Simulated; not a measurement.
# F4Ni4O4H4, PBE +U: a self-consistent calculation at fixed positions

Program: an electronic-structure code (development build), plane waves with its own PAW datasets. The cell is a known structure type with other elements put in, at an estimated volume. It was generated, and needn't be a real material.

## Input

Lengths are in Å, energies in eV and positions fractional. Keys for the starting density, mixing and convergence are left out.

```yaml
crystal:
  lattice:
    - [5.206344, 0.0, 0.0]
    - [0.0, 6.262148, 0.0]
    - [-1.939154, 0.0, 4.590628]
  atoms:
    - { symbol: F, position: [0.3721, 0.38357, 0.7381] }
    - { symbol: F, position: [0.1279, 0.88357, 0.2619] }
    - { symbol: F, position: [0.6279, 0.61643, 0.2619] }
    - { symbol: F, position: [0.8721, 0.11643, 0.7381] }
    - { symbol: Ni, position: [0.25725, 0.1225, 0.99112], spin: 2.0 }
    - { symbol: Ni, position: [0.24275, 0.6225, 0.00888], spin: 2.0 }
    - { symbol: Ni, position: [0.74275, 0.8775, 0.00888], spin: 2.0 }
    - { symbol: Ni, position: [0.75725, 0.3775, 0.99112], spin: -2.0 }
    - { symbol: O, position: [0.1611, 0.36452, 0.1783] }
    - { symbol: O, position: [0.3389, 0.86452, 0.8217] }
    - { symbol: O, position: [0.8389, 0.63548, 0.8217] }
    - { symbol: O, position: [0.6611, 0.13548, 0.1783] }
    - { symbol: H, position: [0.208722, 0.370302, 0.383113] }
    - { symbol: H, position: [0.291278, 0.870302, 0.616887] }
    - { symbol: H, position: [0.791278, 0.629698, 0.616887] }
    - { symbol: H, position: [0.708722, 0.129698, 0.383113] }
kpoints:
  mp_grid: { grid: [4, 3, 4], shift: [0.5, 0.0, 0.0] }
magnetization:
  spin_polarized: true
scf:
  occupations: { method: fermi_dirac }
hamiltonian:
  pseudopotentials: { kind: paw }
  xc: pbe
  hubbard:
    sites: [{ species: Ni, l: d, u_eff: 2.07 }]
    projectors: all-electron-ortho-atomic
basis:
  ecutwfc: 420
```

## Result

- Free energy: -28921.2160 eV per cell, -1807.5760 eV per atom (its zero depends on the PAW datasets)
- Energy extrapolated to zero smearing: -28921.2155 eV per cell
- Valence electrons: 128
- k-points at the start of the run: 24
- Spin: collinear
- Total spin moment of the cell: about 4.0 μB

Electrons near each atom are the smooth valence density's integral over a sphere (radii in Å: F 0.96, Ni 1.38, O 0.95, H 0.66). The spheres may overlap, only waves up to 11 Å⁻¹ are summed, and the values aren't ionic charges. The spin moments are the program's own, from other spheres that don't overlap.

| Atom | Electrons | Spin moment, μB |
|---|---|---|
| F 1 | 6.72 | 0.03 |
| F 2 | 6.72 | 0.10 |
| F 3 | 6.73 | 0.04 |
| F 4 | 6.73 | 0.04 |
| Ni 5 | 17.95 | 1.60 |
| Ni 6 | 17.95 | 1.61 |
| Ni 7 | 17.95 | 1.60 |
| Ni 8 | 17.95 | -1.59 |
| O 9 | 5.96 | 0.02 |
| O 10 | 5.96 | 0.07 |
| O 11 | 5.96 | 0.02 |
| O 12 | 5.96 | 0.03 |
| H 13 | 1.10 | 0.00 |
| H 14 | 1.10 | 0.00 |
| H 15 | 1.10 | 0.00 |
| H 16 | 1.10 | 0.00 |

Long-wave Fourier components of the smooth valence density, as its integral over the cell times exp(-iG·r), in electrons:

| h k l | d, Å | Re | Im |
|---|---|---|---|
| 0 0 1 | 4.591 | 67.5 | 0.00 |
| 1 1 0 | 3.808 | 3.05 | 0.00 |
| 1 -1 0 | 3.808 | 3.05 | 0.00 |
| 0 1 1 | 3.702 | 3.30 | 0.00 |
| 0 1 -1 | 3.702 | -3.30 | 0.00 |
| 1 1 -1 | 3.512 | -6.24 | 0.00 |
| 1 -1 -1 | 3.512 | -6.24 | 0.00 |
| 0 2 0 | 3.131 | 1.57 | 0.00 |
| 1 2 0 | 2.622 | -20.3 | 0.00 |
| 1 -2 0 | 2.622 | 20.3 | 0.00 |
| 0 2 1 | 2.587 | 0.56 | 0.00 |
| 0 2 -1 | 2.587 | 0.56 | 0.00 |
| 2 0 -1 | 2.576 | -17.6 | 0.00 |
| 1 1 1 | 2.567 | -4.42 | 0.00 |

This state isn't known to be the ground state.
